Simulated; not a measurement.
# Mn2N4Cl4, r2SCAN: a self-consistent calculation at fixed positions

Program: an electronic-structure code (development build), plane waves with its own PAW datasets. The cell is a known structure type with other elements put in, at an estimated volume. It was generated, and needn't be a real material.

## Input

Lengths are in Å, energies in eV and positions fractional. Keys for the starting density, mixing and convergence are left out.

```yaml
crystal:
  lattice:
    - [-3.80176878, -3.9794971, 3.92632217]
    - [-3.80176878, 3.9794971, -3.92632217]
    - [0.0, 3.9794971, 3.92632217]
  atoms:
    - { symbol: Mn, position: [0.0, 0.0, 0.0], spin: 4.5 }
    - { symbol: Mn, position: [0.5, 0.5, 0.0], spin: 4.5 }
    - { symbol: "N", position: [0.375, 0.625, 0.25] }
    - { symbol: "N", position: [0.875, 0.125, 0.25] }
    - { symbol: "N", position: [0.125, 0.875, 0.75] }
    - { symbol: "N", position: [0.625, 0.375, 0.75] }
    - { symbol: Cl, position: [0.363, 0.137, 0.226] }
    - { symbol: Cl, position: [0.863, 0.637, 0.226] }
    - { symbol: Cl, position: [0.137, 0.363, 0.774] }
    - { symbol: Cl, position: [0.637, 0.863, 0.774] }
kpoints:
  mp_grid: { grid: [3, 3, 3], shift: [0.0, 0.0, 0.0] }
magnetization:
  spin_polarized: true
scf:
  occupations: { method: gaussian, width: 0.185 }
hamiltonian:
  pseudopotentials: { kind: paw }
  xc: r2scan
total_charge: -1
basis:
  ecutwfc: 500
```

## Result

- Free energy: -13671.8939 eV per cell, -1367.1894 eV per atom (its zero depends on the PAW datasets)
- Energy extrapolated to zero smearing: -13671.8561 eV per cell
- Valence electrons: 79
- k-points at the start of the run: 10
- Spin: collinear
- Total spin moment of the cell: about -1.0 μB

Electrons near each atom are the smooth valence density's integral over a sphere (radii in Å: Mn 1.40, N 1.02, Cl 1.28). The spheres may overlap, only waves up to 11 Å⁻¹ are summed, and the values aren't ionic charges. The spin moments are the program's own, from other spheres that don't overlap.

| Atom | Electrons | Spin moment, μB |
|---|---|---|
| Mn 1 | 14.25 | 3.49 |
| Mn 2 | 14.25 | 3.49 |
| N 3 | 4.28 | -1.68 |
| N 4 | 4.28 | -1.68 |
| N 5 | 4.28 | -1.68 |
| N 6 | 4.28 | -1.68 |
| Cl 7 | 6.19 | -0.07 |
| Cl 8 | 6.19 | -0.07 |
| Cl 9 | 6.19 | -0.07 |
| Cl 10 | 6.19 | -0.07 |

Long-wave Fourier components of the smooth valence density, as its integral over the cell times exp(-iG·r), in electrons:

| h k l | d, Å | Re | Im |
|---|---|---|---|
| 1 -1 0 | 5.590 | 29.5 | 0.00 |
| 0 0 1 | 5.590 | 29.5 | 0.00 |
| 1 -1 -1 | 3.979 | 26.9 | 0.00 |
| 1 -1 1 | 3.926 | 20.9 | 0.00 |
| 1 1 0 | 3.802 | 19.8 | 0.00 |
| 0 2 0 | 3.144 | 18.7 | 0.00 |
| 1 1 1 | 3.144 | 18.7 | 0.00 |
| 1 1 -1 | 3.144 | 18.7 | 0.00 |
| 2 0 0 | 3.144 | 18.7 | 0.00 |
| 2 -2 0 | 2.795 | -4.25 | 0.00 |
| 0 0 2 | 2.795 | -4.25 | 0.00 |
| 0 2 1 | 2.749 | -4.63 | 0.00 |
| 2 0 -1 | 2.749 | -4.63 | 0.00 |
| 0 2 -1 | 2.731 | 43.0 | 0.00 |

This state isn't known to be the ground state.
